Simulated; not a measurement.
# Ca2Au4Ge4, r2SCAN: a self-consistent calculation at fixed positions

Program: an electronic-structure code (development build), plane waves with its own PAW datasets. The cell is a known structure type with other elements put in, at an estimated volume, with no exact symmetry. It was generated, and needn't be a real material.

## Input

Lengths are in Å, energies in eV and positions fractional. Keys for the starting density, mixing and convergence are left out.

```yaml
crystal:
  lattice:
    - [-2.32322599, 6.73185098, 5.12652867]
    - [4.57975981, -0.03905332, 0.02185437]
    - [2.24511935, 2.24135517, -5.15698049]
  atoms:
    - { symbol: Ca, position: [0.99231, 0.982498, 0.993443] }
    - { symbol: Ca, position: [0.499461, 0.02261, 0.458752] }
    - { symbol: Au, position: [0.375131, 0.261017, 0.829565] }
    - { symbol: Au, position: [0.856927, 0.322378, 0.31666] }
    - { symbol: Au, position: [0.13139, 0.798817, 0.585233] }
    - { symbol: Au, position: [0.625985, 0.729248, 0.155357] }
    - { symbol: Ge, position: [0.21369, 0.37606, 0.431945] }
    - { symbol: Ge, position: [0.691631, 0.32906, 0.937751] }
    - { symbol: Ge, position: [0.284057, 0.573367, 0.045658] }
    - { symbol: Ge, position: [0.781758, 0.587658, 0.544695] }
kpoints:
  mp_grid: { grid: [3, 4, 4], shift: [0.0, 0.5, 0.5] }
magnetization:
  spin_polarized: false
scf:
  occupations: { method: fermi_dirac }
  lower_state_search: "off"
hamiltonian:
  pseudopotentials: { kind: paw }
  xc: r2scan
basis:
  ecutwfc: 500
```

## Result

- Free energy: -73511.9329 eV per cell, -7351.1933 eV per atom (its zero depends on the PAW datasets)
- Energy extrapolated to zero smearing: -73511.8770 eV per cell
- Valence electrons: 152
- k-points at the start of the run: 24
- Spin: not polarised

Electrons near each atom are the smooth valence density's integral over a sphere (radii in Å: Ca 1.40, Au 1.40, Ge 1.40). The spheres may overlap, only waves up to 11 Å⁻¹ are summed, and the values aren't ionic charges.

| Atom | Electrons |
|---|---|
| Ca 1 | 8.31 |
| Ca 2 | 8.36 |
| Au 3 | 18.00 |
| Au 4 | 18.06 |
| Au 5 | 17.90 |
| Au 6 | 18.05 |
| Ge 7 | 13.25 |
| Ge 8 | 13.26 |
| Ge 9 | 12.99 |
| Ge 10 | 13.24 |

Long-wave Fourier components of the smooth valence density, as its integral over the cell times exp(-iG·r), in electrons:

| h k l | d, Å | Re | Im |
|---|---|---|---|
| 1 0 0 | 8.208 | -3.89 | 0.82 |
| 0 0 1 | 5.477 | -3.33 | -7.99 |
| 1 0 -1 | 5.160 | -41.9 | 8.06 |
| 0 1 0 | 4.200 | -24.4 | -6.42 |
| 1 -1 -1 | 4.171 | -19.3 | 6.52 |
| 1 0 1 | 4.124 | -0.98 | 1.27 |
| 2 0 0 | 4.104 | -29.8 | -3.04 |
| 1 -1 0 | 4.037 | 0.89 | -10.3 |
| 0 1 1 | 3.971 | 4.96 | 2.08 |
| 2 0 -1 | 3.741 | 7.21 | 1.80 |
| 2 -1 -1 | 3.509 | 5.98 | 3.89 |
| 1 1 0 | 3.499 | 1.81 | -0.14 |
| 2 -1 0 | 3.232 | 4.07 | -13.7 |
| 1 1 1 | 3.177 | -1.29 | 13.0 |

This state isn't known to be the ground state.
